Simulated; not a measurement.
# O6KClAs4, a composed functional: a self-consistent calculation at fixed positions

Program: an electronic-structure code (development build), plane waves with its own PAW datasets. The cell is strained, with displaced atoms. It was generated, and needn't be a real material.

## Input

Lengths are in Å, energies in eV and positions fractional. Keys for the starting density, mixing and convergence are left out.

```yaml
crystal:
  lattice:
    - [5.486769, 0.054095, -0.09504]
    - [-2.696537, 4.517071, 0.043048]
    - [-0.160693, -0.008732, 8.724345]
  atoms:
    - { symbol: O, position: [0.47975, 0.969461, 0.315464] }
    - { symbol: O, position: [0.490067, 0.512876, 0.332259] }
    - { symbol: O, position: [0.000919, 0.522559, 0.309328] }
    - { symbol: O, position: [0.011879, 0.527878, 0.700184] }
    - { symbol: O, position: [0.518467, 0.492495, 0.673875] }
    - { symbol: O, position: [0.495303, 0.988879, 0.680884] }
    - { symbol: K, position: [0.027006, 0.999693, 0.496665] }
    - { symbol: Cl, position: [0.999829, 0.006474, 0.999494] }
    - { symbol: As, position: [0.346928, 0.66287, 0.213781] }
    - { symbol: As, position: [0.676751, 0.328375, 0.214808] }
    - { symbol: As, position: [0.329226, 0.657289, 0.80335] }
    - { symbol: As, position: [0.663387, 0.345447, 0.795625] }
kpoints:
  mp_grid: { grid: [4, 4, 2], shift: [0.0, 0.0, 0.0] }
magnetization:
  spin_polarized: false
scf:
  occupations: { method: fermi_dirac }
  lower_state_search: "off"
hamiltonian:
  pseudopotentials: { kind: paw }
  xc: { exchange: { slater: 0.64, rpw86: 0.36 }, correlation: pbe }
basis:
  ecutwfc: 420
```

## Result

- Free energy: -25060.1688 eV per cell, -2088.3474 eV per atom (its zero depends on the PAW datasets)
- Energy extrapolated to zero smearing: -25060.1688 eV per cell
- Valence electrons: 112
- k-points at the start of the run: 20
- Spin: not polarised

Electrons near each atom are the smooth valence density's integral over a sphere (radii in Å: O 0.95, K 1.40, Cl 1.28, As 1.40). The spheres may overlap, only waves up to 11 Å⁻¹ are summed, and the values aren't ionic charges.

| Atom | Electrons |
|---|---|
| O 1 | 5.84 |
| O 2 | 5.73 |
| O 3 | 5.76 |
| O 4 | 5.75 |
| O 5 | 5.71 |
| O 6 | 5.65 |
| K 7 | 7.78 |
| Cl 8 | 6.08 |
| As 9 | 15.74 |
| As 10 | 14.72 |
| As 11 | 14.73 |
| As 12 | 15.00 |

Long-wave Fourier components of the smooth valence density, as its integral over the cell times exp(-iG·r), in electrons:

| h k l | d, Å | Re | Im |
|---|---|---|---|
| 0 0 1 | 8.720 | -1.03 | -0.59 |
| 1 0 0 | 4.737 | -23.3 | -1.52 |
| 1 -1 0 | 4.654 | -21.4 | -0.85 |
| 0 1 0 | 4.543 | -24.1 | 2.87 |
| 0 0 2 | 4.360 | -49.4 | 4.27 |
| 1 0 -1 | 4.219 | -1.85 | 0.61 |
| 1 -1 -1 | 4.157 | -7.22 | 1.03 |
| 1 0 1 | 4.108 | -1.97 | 1.41 |
| 1 -1 1 | 4.056 | -1.37 | 3.40 |
| 0 1 -1 | 4.032 | -4.63 | 0.32 |
| 0 1 1 | 4.027 | -3.17 | -2.23 |
| 1 0 -2 | 3.260 | 29.1 | -0.59 |
| 1 -1 -2 | 3.230 | 34.9 | 0.50 |
| 1 0 2 | 3.159 | 32.1 | -2.05 |

This state isn't known to be the ground state.
